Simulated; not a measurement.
# Au3Tl3Tb3, PBE: a self-consistent calculation at fixed positions

Program: an electronic-structure code (development build), plane waves with its own PAW datasets. The cell is a known structure type with other elements put in, then strained and with its atoms displaced. It was generated, and needn't be a real material.

## Input

Lengths are in Å, energies in eV and positions fractional. Keys for the starting density, mixing and convergence are left out.

```yaml
crystal:
  lattice:
    - [3.927364, 6.824384, 0.012657]
    - [-3.959043, 6.842674, 0.018934]
    - [-0.003136, 0.009113, 3.954976]
  atoms:
    - { symbol: Au, position: [0.999865, 0.999858, 0.512401] }
    - { symbol: Tl, position: [0.220402, 0.752676, 0.988312] }
    - { symbol: Tl, position: [0.747657, 0.01282, 0.965271] }
    - { symbol: Tl, position: [0.016134, 0.232873, 0.026533] }
    - { symbol: Tb, position: [0.578042, 0.424216, 0.518573] }
    - { symbol: Tb, position: [0.414371, 0.001207, 0.456295] }
    - { symbol: Tb, position: [0.001888, 0.594736, 0.476194] }
    - { symbol: Au, position: [0.33822, 0.340534, 0.006065] }
    - { symbol: Au, position: [0.666409, 0.666828, 0.985491] }
kpoints:
  mp_grid: { grid: [3, 3, 5], shift: [0.5, 0.0, 0.0] }
magnetization:
  spin_polarized: false
scf:
  occupations: { method: fermi_dirac }
  lower_state_search: "off"
hamiltonian:
  pseudopotentials: { kind: paw }
  xc: pbe
basis:
  ecutwfc: 420
```

## Result

- Free energy: -103601.0988 eV per cell, -11511.2332 eV per atom (its zero depends on the PAW datasets)
- Energy extrapolated to zero smearing: -103599.8129 eV per cell
- Valence electrons: 153
- k-points at the start of the run: 23
- Spin: not polarised

Electrons near each atom are the smooth valence density's integral over a sphere (radii in Å: Au 1.40, Tl 1.40, Tb 1.40). The spheres may overlap, only waves up to 11 Å⁻¹ are summed, and the values aren't ionic charges.

| Atom | Electrons |
|---|---|
| Au 1 | 18.10 |
| Tl 2 | 11.49 |
| Tl 3 | 11.46 |
| Tl 4 | 11.43 |
| Tb 5 | 16.85 |
| Tb 6 | 16.84 |
| Tb 7 | 16.85 |
| Au 8 | 17.93 |
| Au 9 | 17.88 |

Long-wave Fourier components of the smooth valence density, as its integral over the cell times exp(-iG·r), in electrons:

| h k l | d, Å | Re | Im |
|---|---|---|---|
| 0 1 0 | 6.844 | -0.09 | 1.19 |
| 1 1 0 | 6.833 | 1.57 | 3.36 |
| 1 0 0 | 6.817 | 0.17 | -1.57 |
| 0 0 1 | 3.955 | -0.48 | -1.29 |
| 1 2 0 | 3.953 | 14.3 | -11.3 |
| 1 -1 0 | 3.943 | 19.5 | -10.4 |
| 2 1 0 | 3.937 | 19.3 | 8.84 |
| 1 1 1 | 3.430 | -10.8 | 8.25 |
| 0 1 1 | 3.430 | -9.91 | -2.35 |
| 1 0 1 | 3.422 | -13.4 | -0.96 |
| 0 2 0 | 3.422 | 18.1 | -3.75 |
| 1 0 -1 | 3.420 | -2.95 | 0.60 |
| 0 1 -1 | 3.419 | -6.95 | -0.43 |
| 2 2 0 | 3.417 | 13.4 | 3.51 |

This state isn't known to be the ground state.
